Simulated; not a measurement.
# Ta4Sn8, PBE: a self-consistent calculation at fixed positions

Program: an electronic-structure code (development build), plane waves with its own PAW datasets. The cell is strained, with displaced atoms. It was generated, and needn't be a real material.

## Input

Lengths are in Å, energies in eV and positions fractional. Keys for the starting density, mixing and convergence are left out.

```yaml
crystal:
  lattice:
    - [0.009946, 5.626252, -0.030999]
    - [-0.150608, -2.865939, 9.702893]
    - [4.841535, 2.821786, -0.089931]
  atoms:
    - { symbol: Ta, position: [0.152082, 0.262424, 0.987667] }
    - { symbol: Ta, position: [0.915517, 0.751903, 0.999637] }
    - { symbol: Ta, position: [0.138732, 0.245786, 0.519602] }
    - { symbol: Ta, position: [0.358196, 0.749698, 0.50059] }
    - { symbol: Sn, position: [0.854224, 0.99524, 0.304895] }
    - { symbol: Sn, position: [0.142, 0.023055, 0.720357] }
    - { symbol: Sn, position: [0.426148, 0.49256, 0.159243] }
    - { symbol: Sn, position: [0.110917, 0.495949, 0.814611] }
    - { symbol: Sn, position: [0.387678, 0.840112, 0.998269] }
    - { symbol: Sn, position: [0.605782, 0.172265, 0.986626] }
    - { symbol: Sn, position: [0.802094, 0.665117, 0.53295] }
    - { symbol: Sn, position: [0.664407, 0.328674, 0.478289] }
kpoints:
  mp_grid: { grid: [4, 2, 4], shift: [0.5, 0.0, 0.5] }
magnetization:
  spin_polarized: false
scf:
  occupations: { method: fermi_dirac }
  lower_state_search: "off"
hamiltonian:
  pseudopotentials: { kind: paw }
  xc: pbe
basis:
  ecutwfc: 420
```

## Result

- Free energy: -87920.4985 eV per cell, -7326.7082 eV per atom (its zero depends on the PAW datasets)
- Energy extrapolated to zero smearing: -87920.3959 eV per cell
- Valence electrons: 164
- k-points at the start of the run: 16
- Spin: not polarised

Electrons near each atom are the smooth valence density's integral over a sphere (radii in Å: Ta 1.40, Sn 1.40). The spheres may overlap, only waves up to 11 Å⁻¹ are summed, and the values aren't ionic charges.

| Atom | Electrons |
|---|---|
| Ta 1 | 11.49 |
| Ta 2 | 11.40 |
| Ta 3 | 11.44 |
| Ta 4 | 11.25 |
| Sn 5 | 12.36 |
| Sn 6 | 12.45 |
| Sn 7 | 12.35 |
| Sn 8 | 12.38 |
| Sn 9 | 12.42 |
| Sn 10 | 12.37 |
| Sn 11 | 12.32 |
| Sn 12 | 12.38 |

Long-wave Fourier components of the smooth valence density, as its integral over the cell times exp(-iG·r), in electrons:

| h k l | d, Å | Re | Im |
|---|---|---|---|
| 0 1 0 | 9.684 | -0.33 | -3.18 |
| 0 2 0 | 4.842 | -17.8 | 0.71 |
| 0 0 1 | 4.835 | 4.90 | 5.17 |
| 1 -1 1 | 4.751 | 0.81 | -6.08 |
| 1 0 0 | 4.717 | 7.25 | -10.4 |
| 1 -1 0 | 4.704 | 10.3 | 3.82 |
| 1 0 1 | 4.695 | 12.6 | 3.56 |
| 0 1 -1 | 4.379 | 3.60 | 0.18 |
| 0 1 1 | 4.274 | 5.52 | -0.71 |
| 1 -2 1 | 3.935 | -7.63 | -4.24 |
| 1 1 0 | 3.892 | 3.64 | 0.88 |
| 1 -2 0 | 3.870 | -3.48 | 4.10 |
| 1 1 1 | 3.842 | 4.81 | -0.05 |
| 0 2 -1 | 3.474 | -2.43 | 5.44 |

This state isn't known to be the ground state.
